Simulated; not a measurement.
# Na2Si2Al2, r2SCAN: a self-consistent calculation at fixed positions

Program: an electronic-structure code (development build), plane waves with its own PAW datasets. The cell is a known structure type with other elements put in, at an estimated volume. It was generated, and needn't be a real material.

## Input

Lengths are in Å, energies in eV and positions fractional. Keys for the starting density, mixing and convergence are left out.

```yaml
crystal:
  lattice:
    - [4.067181, 0.0, 0.0]
    - [0.0, 4.067181, 0.0]
    - [0.0, 0.0, 7.254311]
  atoms:
    - { symbol: Na, position: [0.25, 0.25, 0.618] }
    - { symbol: Na, position: [0.75, 0.75, 0.382] }
    - { symbol: Si, position: [0.25, 0.25, 0.217] }
    - { symbol: Si, position: [0.75, 0.75, 0.783] }
    - { symbol: Al, position: [0.75, 0.25, 0.0] }
    - { symbol: Al, position: [0.25, 0.75, 0.0] }
kpoints:
  mp_grid: { grid: [5, 5, 3], shift: [0.0, 0.0, 0.0] }
magnetization:
  spin_polarized: false
scf:
  occupations: { method: fermi_dirac, width: 0.0966 }
  lower_state_search: "off"
hamiltonian:
  pseudopotentials: { kind: paw }
  xc: r2scan
basis:
  ecutwfc: 500
```

## Result

- Free energy: -5336.9389 eV per cell, -889.4898 eV per atom (its zero depends on the PAW datasets)
- Energy extrapolated to zero smearing: -5336.9212 eV per cell
- Valence electrons: 32
- k-points at the start of the run: 12
- Spin: not polarised

Electrons near each atom are the smooth valence density's integral over a sphere (radii in Å: Na 1.40, Si 1.40, Al 1.40). The spheres may overlap, only waves up to 11 Å⁻¹ are summed, and the values aren't ionic charges.

| Atom | Electrons |
|---|---|
| Na 1 | 8.29 |
| Na 2 | 8.29 |
| Si 3 | 3.38 |
| Si 4 | 3.38 |
| Al 5 | 2.18 |
| Al 6 | 2.18 |

Long-wave Fourier components of the smooth valence density, as its integral over the cell times exp(-iG·r), in electrons:

| h k l | d, Å | Re | Im |
|---|---|---|---|
| 0 0 1 | 7.254 | -6.38 | 0.00 |
| 0 0 2 | 3.627 | -0.14 | 0.00 |
| 0 1 1 | 3.548 | 6.21 | 0.00 |
| 0 1 -1 | 3.548 | -6.21 | 0.00 |
| 1 0 1 | 3.548 | 6.21 | 0.00 |
| 1 0 -1 | 3.548 | -6.21 | 0.00 |
| 1 1 0 | 2.876 | -14.2 | 0.00 |
| 1 -1 0 | 2.876 | 14.2 | 0.00 |
| 0 1 2 | 2.707 | -13.4 | 0.00 |
| 0 1 -2 | 2.707 | 13.4 | 0.00 |
| 1 0 2 | 2.707 | -13.4 | 0.00 |
| 1 0 -2 | 2.707 | 13.4 | 0.00 |
| 1 1 1 | 2.674 | 9.56 | 0.00 |
| 1 1 -1 | 2.674 | 9.56 | 0.00 |

This state isn't known to be the ground state.
